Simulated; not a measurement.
# Te2OsSc6, PBE with spin-orbit coupling: a self-consistent calculation at fixed positions

Program: an electronic-structure code (development build), plane waves with its own PAW datasets. The cell matches entry 4344168 of the Crystallography Open Database, at 0.980 times its volume per atom.

## Input

Lengths are in Å, energies in eV and positions fractional. Keys for the starting density, mixing and convergence are left out.

```yaml
crystal:
  lattice:
    - [7.575075, 0.0, 0.0]
    - [-3.787538, 6.560212, 0.0]
    - [0.0, 0.0, 3.837694]
  atoms:
    - { symbol: Te, position: [0.3333, 0.6667, 0.0] }
    - { symbol: Te, position: [0.6667, 0.3333, 0.0] }
    - { symbol: Os, position: [0.0, 0.0, 0.5] }
    - { symbol: Sc, position: [0.6126, 0.0, 0.5] }
    - { symbol: Sc, position: [0.3874, 0.3874, 0.5] }
    - { symbol: Sc, position: [0.0, 0.6126, 0.5] }
    - { symbol: Sc, position: [0.2386, 0.0, 0.0] }
    - { symbol: Sc, position: [0.7614, 0.7614, 0.0] }
    - { symbol: Sc, position: [0.0, 0.2386, 0.0] }
kpoints:
  mp_grid: { grid: [3, 3, 5], shift: [0.0, 0.0, 0.0] }
magnetization:
  noncollinear: true
  spin_orbit: true
scf:
  occupations: { method: fermi_dirac }
hamiltonian:
  pseudopotentials: { kind: paw_fr }
  xc: pbe
basis:
  ecutwfc: 420
```

## Result

- Free energy: -38200.6456 eV per cell, -4244.5162 eV per atom (its zero depends on the PAW datasets)
- Energy extrapolated to zero smearing: -38200.4936 eV per cell
- Valence electrons: 114
- k-points at the start of the run: 12
- Spin: spinor wavefunctions, with every site's spin moment under 0.01 μB

Electrons near each atom are the smooth valence density's integral over a sphere (radii in Å: Te 1.40, Os 1.40, Sc 1.40). The spheres may overlap, only waves up to 11 Å⁻¹ are summed, and the values aren't ionic charges.

| Atom | Electrons |
|---|---|
| Te 1 | 14.31 |
| Te 2 | 14.31 |
| Os 3 | 15.02 |
| Sc 4 | 9.56 |
| Sc 5 | 9.56 |
| Sc 6 | 9.56 |
| Sc 7 | 9.78 |
| Sc 8 | 9.78 |
| Sc 9 | 9.78 |

Long-wave Fourier components of the smooth valence density, as its integral over the cell times exp(-iG·r), in electrons:

| h k l | d, Å | Re | Im |
|---|---|---|---|
| 0 1 0 | 6.560 | 6.21 | 0.00 |
| 1 0 0 | 6.560 | 6.21 | 0.00 |
| 1 -1 0 | 6.560 | 6.19 | 0.00 |
| 0 0 1 | 3.838 | 11.2 | 0.00 |
| 1 1 0 | 3.788 | 16.8 | 3.24 |
| 1 -2 0 | 3.788 | 16.8 | 3.24 |
| 2 -1 0 | 3.788 | 16.8 | -3.24 |
| 0 1 1 | 3.312 | -8.80 | 0.00 |
| 0 1 -1 | 3.312 | -8.80 | 0.00 |
| 1 0 1 | 3.312 | -8.80 | 0.00 |
| 1 0 -1 | 3.312 | -8.80 | 0.00 |
| 1 -1 1 | 3.312 | -8.81 | 0.00 |
| 1 -1 -1 | 3.312 | -8.81 | 0.00 |
| 0 2 0 | 3.280 | 1.89 | 0.00 |

This state isn't known to be the ground state.
